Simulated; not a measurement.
# Tm2Ru4Ge4, PBEsol: a self-consistent calculation at fixed positions

Program: an electronic-structure code (development build), plane waves with its own PAW datasets. The cell is a slab in vacuum. It was generated, and needn't be a real material.

## Input

Lengths are in Å, energies in eV and positions fractional. Keys for the starting density, mixing and convergence are left out.

```yaml
crystal:
  lattice:
    - [4.386051, 0.0, 0.0]
    - [2.109159, 5.266239, 0.0]
    - [0.0, 0.0, 20.651255]
  atoms:
    - { symbol: Tm, position: [0.959854, 0.097847, 0.056999], spin: 2.0 }
    - { symbol: Tm, position: [0.853337, 0.410231, 0.247972], spin: 2.0 }
    - { symbol: Ru, position: [0.231474, 0.521718, 0.017062], spin: 2.0 }
    - { symbol: Ru, position: [0.1415, 0.826437, 0.200432], spin: 2.0 }
    - { symbol: Ru, position: [0.691437, 0.661624, 0.100825], spin: 2.0 }
    - { symbol: Ru, position: [0.577076, 0.974577, 0.291154], spin: 2.0 }
    - { symbol: Ge, position: [0.300008, 0.444923, 0.127067] }
    - { symbol: Ge, position: [0.158924, 0.765004, 0.313327] }
    - { symbol: Ge, position: [0.495713, 0.066286, 0.174394] }
    - { symbol: Ge, position: [0.396215, 0.355095, 0.361011] }
kpoints:
  mp_grid: { grid: [5, 4, 1], shift: [0.5, 0.0, 0.0] }
magnetization:
  spin_polarized: true
scf:
  occupations: { method: fermi_dirac }
hamiltonian:
  pseudopotentials: { kind: paw }
  xc: pbesol
basis:
  ecutwfc: 420
```

## Result

- Free energy: -65868.4722 eV per cell, -6586.8472 eV per atom (its zero depends on the PAW datasets)
- Energy extrapolated to zero smearing: -65868.0902 eV per cell
- Valence electrons: 166
- k-points at the start of the run: 11
- Spin: collinear
- Total spin moment of the cell: about 3.8 μB

Electrons near each atom are the smooth valence density's integral over a sphere (radii in Å: Tm 1.40, Ru 1.40, Ge 1.40). The spheres may overlap, only waves up to 11 Å⁻¹ are summed, and the values aren't ionic charges. The spin moments are the program's own, from other spheres that don't overlap.

| Atom | Electrons | Spin moment, μB |
|---|---|---|
| Tm 1 | 20.76 | 1.35 |
| Tm 2 | 20.80 | 1.38 |
| Ru 3 | 14.96 | 0.60 |
| Ru 4 | 15.24 | 0.03 |
| Ru 5 | 15.05 | 0.27 |
| Ru 6 | 15.21 | 0.01 |
| Ge 7 | 13.59 | -0.01 |
| Ge 8 | 13.29 | 0.00 |
| Ge 9 | 13.40 | 0.00 |
| Ge 10 | 12.82 | 0.00 |

Long-wave Fourier components of the smooth valence density, as its integral over the cell times exp(-iG·r), in electrons:

| h k l | d, Å | Re | Im |
|---|---|---|---|
| 0 0 1 | 20.651 | 52.6 | -118 |
| 0 0 2 | 10.326 | -31.6 | -35.8 |
| 0 0 3 | 6.884 | 17.6 | -5.47 |
| 0 1 0 | 5.266 | -8.07 | -1.07 |
| 0 0 4 | 5.163 | 7.06 | -34.8 |
| 0 1 1 | 5.103 | -1.83 | 0.56 |
| 0 1 -1 | 5.103 | -6.37 | -1.22 |
| 0 1 2 | 4.691 | -6.09 | -9.51 |
| 0 1 -2 | 4.691 | -9.84 | -6.12 |
| 0 1 3 | 4.183 | -12.7 | 2.07 |
| 0 1 -3 | 4.183 | 2.28 | -9.52 |
| 0 0 5 | 4.130 | -10.2 | -14.1 |
| 1 0 0 | 4.072 | 5.06 | -12.5 |
| 1 1 0 | 4.026 | 8.00 | 15.7 |

This state isn't known to be the ground state. An open f shell has many self-consistent states, and a run often ends in a higher one.
